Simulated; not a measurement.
# CdCN2, a composed functional: a self-consistent calculation at fixed positions

Program: an electronic-structure code (development build), plane waves with its own PAW datasets. The cell is strained, with displaced atoms. It was generated, and needn't be a real material.

## Input

Lengths are in Å, energies in eV and positions fractional. Keys for the starting density, mixing and convergence are left out.

```yaml
crystal:
  lattice:
    - [3.590416, -0.008141, -0.012023]
    - [-1.802258, 3.134517, 0.021886]
    - [-0.011817, -2.061779, 4.900375]
  atoms:
    - { symbol: Cd, position: [0.005022, 0.010753, 0.99908] }
    - { symbol: C, position: [0.507495, 0.022015, 0.511566] }
    - { symbol: "N", position: [0.410801, 0.843916, 0.250816] }
    - { symbol: "N", position: [0.586386, 0.139763, 0.744735] }
kpoints:
  mp_grid: { grid: [4, 4, 2], shift: [0, 0, 0] }
magnetization:
  spin_polarized: false
scf:
  occupations: { method: fermi_dirac }
hamiltonian:
  pseudopotentials: { kind: paw }
  xc: { exchange: pbe, correlation: pbe, exx: { coeff: 0.159 } }
basis:
  ecutwfc: 420
```

## Result

The hybrid ran on the mesh above. Its free energy and density were then corrected to a 6×6×4 mesh, by adding the change that a PBE run showed between the two meshes.

- Free energy: -9274.4287 eV per cell, -2318.6072 eV per atom (its zero depends on the PAW datasets)
- Valence electrons: 34
- k-points at the start of the run: 20
- Spin: not polarised

Electrons near each atom are the smooth valence density's integral over a sphere (radii in Å: Cd 1.40, C 1.06, N 1.02). The spheres may overlap, only waves up to 11 Å⁻¹ are summed, and the values aren't ionic charges.

| Atom | Electrons |
|---|---|
| Cd 1 | 18.57 |
| C 2 | 5.34 |
| N 3 | 5.22 |
| N 4 | 5.50 |

Long-wave Fourier components of the smooth valence density, as the integral over the cell of the density times exp(-iG·r), in electrons:

| h k l | d, Å | Re | Im |
|---|---|---|---|
| 0 0 1 | 4.911 | 13.6 | 0.25 |
| 1 -1 0 | 3.060 | 4.88 | 0.56 |
| 0 1 -1 | 3.056 | 5.69 | -1.09 |
| 1 0 0 | 3.041 | 5.42 | -0.36 |
| 0 1 0 | 2.892 | 19.1 | -0.97 |
| 1 0 -1 | 2.865 | 18.6 | -0.43 |
| 1 -1 1 | 2.862 | 17.6 | 0.47 |
| 0 0 2 | 2.455 | 7.43 | -0.30 |
| 1 -1 -1 | 2.394 | 10.9 | 0.74 |
| 1 0 1 | 2.375 | 10.0 | -0.58 |
| 0 1 -2 | 2.373 | 9.67 | -0.88 |
| 0 1 1 | 2.156 | 12.6 | -0.05 |
| 1 0 -2 | 2.139 | 12.7 | -0.72 |
| 1 -1 2 | 2.131 | 13.0 | 0.57 |

This state isn't known to be the ground state.
